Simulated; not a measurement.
# Sn2Lu2Pd3, PBE: a self-consistent calculation at fixed positions

Program: an electronic-structure code (development build), plane waves with its own PAW datasets. The cell is a crystal's, with a point defect. It was generated, and needn't be a real material.

## Input

Lengths are in Å, energies in eV and positions fractional. Keys for the starting density, mixing and convergence are left out.

```yaml
crystal:
  lattice:
    - [-6.633788, 3.177965, 3.26706]
    - [3.270845, -0.040506, 3.215467]
    - [3.297866, 3.207436, -0.067527]
  atoms:
    - { symbol: Sn, position: [0.246213, 0.767694, 0.724913] }
    - { symbol: Sn, position: [0.755243, 0.239533, 0.243949] }
    - { symbol: Lu, position: [0.004077, 0.000979, 0.005356] }
    - { symbol: Lu, position: [0.500672, 0.501105, 0.503618] }
    - { symbol: Pd, position: [0.626971, 0.86797, 0.873747] }
    - { symbol: Pd, position: [0.371974, 0.115809, 0.110003] }
    - { symbol: Pd, position: [0.866133, 0.624539, 0.621684] }
kpoints:
  mp_grid: { grid: [3, 5, 5], shift: [0.0, 0.5, 0.5] }
magnetization:
  spin_polarized: false
scf:
  occupations: { method: fermi_dirac }
  lower_state_search: "off"
hamiltonian:
  pseudopotentials: { kind: paw }
  xc: pbe
basis:
  ecutwfc: 420
```

## Result

- Free energy: -62437.3699 eV per cell, -8919.6243 eV per atom (its zero depends on the PAW datasets)
- Energy extrapolated to zero smearing: -62437.3088 eV per cell
- Valence electrons: 132
- k-points at the start of the run: 38
- Spin: not polarised

Electrons near each atom are the smooth valence density's integral over a sphere (radii in Å: Sn 1.40, Lu 1.40, Pd 1.40). The spheres may overlap, only waves up to 11 Å⁻¹ are summed, and the values aren't ionic charges.

| Atom | Electrons |
|---|---|
| Sn 1 | 12.38 |
| Sn 2 | 12.44 |
| Lu 3 | 22.95 |
| Lu 4 | 23.06 |
| Pd 5 | 17.46 |
| Pd 6 | 17.49 |
| Pd 7 | 17.51 |

Long-wave Fourier components of the smooth valence density, as its integral over the cell times exp(-iG·r), in electrons:

| h k l | d, Å | Re | Im |
|---|---|---|---|
| 1 0 0 | 7.498 | -11.4 | 11.8 |
| 1 -1 -1 | 3.933 | 7.57 | 7.47 |
| 0 1 0 | 3.922 | 11.6 | 10.8 |
| 0 0 1 | 3.913 | 9.17 | 10.3 |
| 1 0 -1 | 3.804 | 19.1 | -11.1 |
| 1 -1 0 | 3.763 | 20.3 | -14.2 |
| 2 0 0 | 3.749 | 16.8 | 12.5 |
| 0 1 1 | 3.700 | 20.8 | -16.1 |
| 2 -1 -1 | 3.300 | 16.3 | -0.02 |
| 1 1 0 | 3.244 | 16.2 | -3.32 |
| 1 0 1 | 3.209 | 16.0 | -2.21 |
| 2 0 -1 | 3.036 | -7.41 | -7.33 |
| 2 -1 0 | 2.991 | -10.2 | -7.29 |
| 1 1 1 | 2.923 | -8.48 | -9.74 |

This state isn't known to be the ground state.
